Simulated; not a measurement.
# Th3H6, r2SCAN: a self-consistent calculation at fixed positions

Program: an electronic-structure code (development build), plane waves with its own PAW datasets. The cell is a stack of two films. It was generated, and needn't be a real material.

## Input

Lengths are in Å, energies in eV and positions fractional. Keys for the starting density, mixing and convergence are left out.

```yaml
crystal:
  lattice:
    - [3.854213, 0.043281, 0.011954]
    - [-1.615929, 3.509659, 0.002135]
    - [0.031175, 0.020988, 9.969956]
  atoms:
    - { symbol: Th, position: [0.35536, 0.003275, 0.158071] }
    - { symbol: Th, position: [0.752154, 0.599954, 0.477408] }
    - { symbol: H, position: [0.705885, 0.657939, 0.235843] }
    - { symbol: H, position: [0.104753, 0.268028, 0.552577] }
    - { symbol: H, position: [0.001103, 0.35778, 0.079022] }
    - { symbol: H, position: [0.407583, 0.944998, 0.394328] }
    - { symbol: Th, position: [0.683404, 0.980092, 0.718355] }
    - { symbol: H, position: [0.630326, 0.020245, 0.96052] }
    - { symbol: H, position: [0.339206, 0.323843, 0.804104] }
kpoints:
  mp_grid: { grid: [5, 5, 2], shift: [0.5, 0.5, 0.0] }
magnetization:
  spin_polarized: false
scf:
  occupations: { method: fermi_dirac, width: 0.0275 }
  lower_state_search: "off"
hamiltonian:
  pseudopotentials: { kind: paw }
  xc: r2scan
basis:
  ecutwfc: 500
```

## Result

- Free energy: -39831.1287 eV per cell, -4425.6810 eV per atom (its zero depends on the PAW datasets)
- Energy extrapolated to zero smearing: -39831.1255 eV per cell
- Valence electrons: 42
- k-points at the start of the run: 26
- Spin: not polarised

Electrons near each atom are the smooth valence density's integral over a sphere (radii in Å: Th 1.40, H 0.66). The spheres may overlap, only waves up to 11 Å⁻¹ are summed, and the values aren't ionic charges.

| Atom | Electrons |
|---|---|
| Th 1 | 8.45 |
| Th 2 | 8.68 |
| H 3 | 0.69 |
| H 4 | 0.69 |
| H 5 | 0.66 |
| H 6 | 0.68 |
| Th 7 | 8.63 |
| H 8 | 0.66 |
| H 9 | 0.65 |

Long-wave Fourier components of the smooth valence density, as its integral over the cell times exp(-iG·r), in electrons:

| h k l | d, Å | Re | Im |
|---|---|---|---|
| 0 0 1 | 9.970 | -6.38 | -0.49 |
| 0 0 2 | 4.985 | -2.13 | -7.46 |
| 0 1 0 | 3.528 | 6.05 | 2.23 |
| 1 0 0 | 3.519 | -5.48 | 5.60 |
| 0 1 1 | 3.330 | 6.00 | -2.03 |
| 1 0 1 | 3.326 | -6.72 | -5.88 |
| 0 0 3 | 3.323 | -6.23 | -6.07 |
| 0 1 -1 | 3.321 | 3.76 | -4.37 |
| 1 0 -1 | 3.311 | 4.05 | -6.56 |
| 1 -1 0 | 3.238 | -1.34 | -1.50 |
| 1 -1 1 | 3.082 | -10.8 | 2.53 |
| 1 -1 -1 | 3.077 | 3.18 | -0.02 |
| 0 1 2 | 2.885 | -7.01 | -3.30 |
| 1 0 2 | 2.885 | 1.10 | 1.96 |

This state isn't known to be the ground state.
